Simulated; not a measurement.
# As4Se6, r2SCAN: a self-consistent calculation at fixed positions

Program: an electronic-structure code (development build), plane waves with its own PAW datasets. The cell is strained, with displaced atoms. It was generated, and needn't be a real material.

## Input

Lengths are in Å, energies in eV and positions fractional. Keys for the starting density, mixing and convergence are left out.

```yaml
crystal:
  lattice:
    - [-0.00372, 3.812137, 0.00342]
    - [6.841225, -1.912735, -0.004226]
    - [0.833648, -0.009313, -9.44487]
  atoms:
    - { symbol: As, position: [0.217417, 0.44325, 0.845488] }
    - { symbol: As, position: [0.800532, 0.584551, 0.167236] }
    - { symbol: As, position: [0.545048, 0.242537, 0.579613] }
    - { symbol: As, position: [0.438561, 0.732324, 0.439201] }
    - { symbol: Se, position: [0.009695, 0.060122, 0.719356] }
    - { symbol: Se, position: [0.937329, 0.949261, 0.241639] }
    - { symbol: Se, position: [0.770098, 0.55845, 0.63038] }
    - { symbol: Se, position: [0.190553, 0.445314, 0.352667] }
    - { symbol: Se, position: [0.390936, 0.816888, 0.936988] }
    - { symbol: Se, position: [0.661959, 0.266431, 0.024756] }
kpoints:
  mp_grid: { grid: [5, 3, 2], shift: [0.5, 0.0, 0.0] }
magnetization:
  spin_polarized: false
scf:
  occupations: { method: fermi_dirac, width: 0.0182 }
  lower_state_search: "off"
hamiltonian:
  pseudopotentials: { kind: paw }
  xc: r2scan
basis:
  ecutwfc: 500
```

## Result

- Free energy: -52325.0832 eV per cell, -5232.5083 eV per atom (its zero depends on the PAW datasets)
- Energy extrapolated to zero smearing: -52325.0824 eV per cell
- Valence electrons: 156
- k-points at the start of the run: 16
- Spin: not polarised

Electrons near each atom are the smooth valence density's integral over a sphere (radii in Å: As 1.40, Se 1.40). The spheres may overlap, only waves up to 11 Å⁻¹ are summed, and the values aren't ionic charges.

| Atom | Electrons |
|---|---|
| As 1 | 13.64 |
| As 2 | 13.67 |
| As 3 | 14.05 |
| As 4 | 13.96 |
| Se 5 | 14.88 |
| Se 6 | 14.80 |
| Se 7 | 15.11 |
| Se 8 | 15.12 |
| Se 9 | 14.73 |
| Se 10 | 14.84 |

Long-wave Fourier components of the smooth valence density, as its integral over the cell times exp(-iG·r), in electrons:

| h k l | d, Å | Re | Im |
|---|---|---|---|
| 0 0 1 | 9.445 | -3.06 | 3.12 |
| 0 1 0 | 6.813 | -20.6 | 0.46 |
| 0 1 1 | 5.772 | 22.9 | 2.20 |
| 0 1 -1 | 5.307 | -7.99 | -4.39 |
| 0 0 2 | 4.722 | -3.22 | -2.41 |
| 0 1 2 | 4.052 | -21.7 | -6.15 |
| 0 1 -2 | 3.730 | 5.51 | 1.92 |
| 1 -1 0 | 3.673 | 3.13 | 3.32 |
| 1 0 0 | 3.669 | -1.79 | 5.89 |
| 1 -1 -1 | 3.453 | -16.9 | 0.23 |
| 1 0 1 | 3.446 | 8.57 | -4.20 |
| 0 2 0 | 3.406 | 8.38 | 3.98 |
| 1 0 -1 | 3.395 | -5.42 | 8.74 |
| 1 -1 1 | 3.394 | -11.5 | -4.17 |

This state isn't known to be the ground state.
